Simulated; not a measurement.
# ErSnPt2, PBE: a self-consistent calculation at fixed positions

Program: an electronic-structure code (development build), plane waves with its own PAW datasets. The cell is a known structure type with other elements put in, then strained and with its atoms displaced. It was generated, and needn't be a real material.

## Input

Lengths are in Å, energies in eV and positions fractional. Keys for the starting density, mixing and convergence are left out.

```yaml
crystal:
  lattice:
    - [-0.025569, 3.367782, 3.391202]
    - [3.252517, 0.032831, 3.332801]
    - [3.232653, 3.289518, 0.052694]
  atoms:
    - { symbol: Er, position: [0.587905, 0.484017, 0.472964] }
    - { symbol: Sn, position: [0.063135, 0.933048, 0.052317] }
    - { symbol: Pt, position: [0.218753, 0.229325, 0.294303] }
    - { symbol: Pt, position: [0.713684, 0.702971, 0.795682] }
kpoints:
  mp_grid: { grid: [5, 5, 5], shift: [0.0, 0.0, 0.0] }
magnetization:
  spin_polarized: false
scf:
  occupations: { method: fermi_dirac }
  lower_state_search: "off"
hamiltonian:
  pseudopotentials: { kind: paw }
  xc: pbe
basis:
  ecutwfc: 420
```

## Result

- Free energy: -43157.7257 eV per cell, -10789.4314 eV per atom (its zero depends on the PAW datasets)
- Energy extrapolated to zero smearing: -43157.4527 eV per cell
- Valence electrons: 72
- k-points at the start of the run: 63
- Spin: not polarised

Electrons near each atom are the smooth valence density's integral over a sphere (radii in Å: Er 1.40, Sn 1.40, Pt 1.40). The spheres may overlap, only waves up to 11 Å⁻¹ are summed, and the values aren't ionic charges.

| Atom | Electrons |
|---|---|
| Er 1 | 20.52 |
| Sn 2 | 12.51 |
| Pt 3 | 17.20 |
| Pt 4 | 17.22 |

Long-wave Fourier components of the smooth valence density, as its integral over the cell times exp(-iG·r), in electrons:

| h k l | d, Å | Re | Im |
|---|---|---|---|
| 1 0 0 | 3.873 | -5.65 | 4.96 |
| 1 1 1 | 3.833 | -4.31 | 2.10 |
| 0 1 0 | 3.784 | -9.80 | 1.83 |
| 0 0 1 | 3.753 | -7.07 | -5.96 |
| 1 1 0 | 3.334 | 1.25 | -16.4 |
| 1 0 1 | 3.311 | -2.72 | -10.0 |
| 0 1 1 | 3.255 | 0.15 | 6.57 |
| 2 1 1 | 2.389 | 28.8 | -7.34 |
| 1 -1 0 | 2.337 | 30.1 | -11.8 |
| 1 0 -1 | 2.331 | 29.5 | -0.55 |
| 1 2 1 | 2.328 | 32.9 | 4.13 |
| 0 1 -1 | 2.311 | 30.5 | 11.0 |
| 1 1 2 | 2.305 | 32.5 | -7.22 |
| 2 1 0 | 2.027 | 0.57 | 7.72 |

This state isn't known to be the ground state.
